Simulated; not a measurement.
# AsH3, PBE0: a self-consistent calculation at fixed positions

Program: an electronic-structure code (development build), plane waves with its own PAW datasets. The system is an isolated atom, molecule or cluster in a periodic box.

## Input

Lengths are in Å, energies in eV and positions fractional. Keys for the starting density, mixing and convergence are left out.

```yaml
crystal:
  lattice:
    - [10.47262, 0.0, 0.0]
    - [0.0, 11.388739, 0.0]
    - [0.0, 0.0, 11.421344]
  atoms:
    - { symbol: As, position: [0.555289363, 0.533978707, 0.511765421] }
    - { symbol: H, position: [0.444710637, 0.547831493, 0.592229666] }
    - { symbol: H, position: [0.527111269, 0.408937765, 0.476857327] }
    - { symbol: H, position: [0.499769832, 0.591062235, 0.407770334] }
kpoints:
  mp_grid: { grid: [1, 1, 1], shift: [0, 0, 0] }
magnetization:
  spin_polarized: false
scf:
  occupations: { method: fixed }
hamiltonian:
  pseudopotentials: { kind: paw }
  xc: pbe0
basis:
  ecutwfc: 420
```

## Result

- Free energy: -4904.5443 eV per cell, -1226.1361 eV per atom (its zero depends on the PAW datasets)
- Valence electrons: 18
- k-points at the start of the run: 1
- Spin: not polarised

Electrons near each atom are the smooth valence density's integral over a sphere (radii in Å: As 1.40, H 0.66). The spheres may overlap, only waves up to 11 Å⁻¹ are summed, and the values aren't ionic charges.

| Atom | Electrons |
|---|---|
| As 1 | 14.55 |
| H 2 | 0.72 |
| H 3 | 0.70 |
| H 4 | 0.73 |

Long-wave Fourier components of the smooth valence density, as its integral over the cell times exp(-iG·r), in electrons:

| h k l | d, Å | Re | Im |
|---|---|---|---|
| 0 0 1 | 11.421 | -17.1 | 0.95 |
| 0 1 0 | 11.389 | -16.7 | 3.37 |
| 1 0 0 | 10.473 | -16.3 | 4.77 |
| 0 1 1 | 8.065 | 15.7 | -4.10 |
| 0 1 -1 | 8.065 | 16.1 | -2.16 |
| 1 0 1 | 7.719 | 15.3 | -5.46 |
| 1 0 -1 | 7.719 | 15.7 | -3.85 |
| 1 1 0 | 7.709 | 14.3 | -7.53 |
| 1 -1 0 | 7.709 | 16.1 | -1.46 |
| 1 1 1 | 6.390 | -13.2 | 8.00 |
| 1 1 -1 | 6.390 | -13.9 | 6.43 |
| 1 -1 1 | 6.390 | -15.2 | 2.45 |
| 1 -1 -1 | 6.390 | -15.3 | 0.69 |
| 0 0 2 | 5.711 | 14.7 | -1.72 |

This state isn't known to be the ground state.
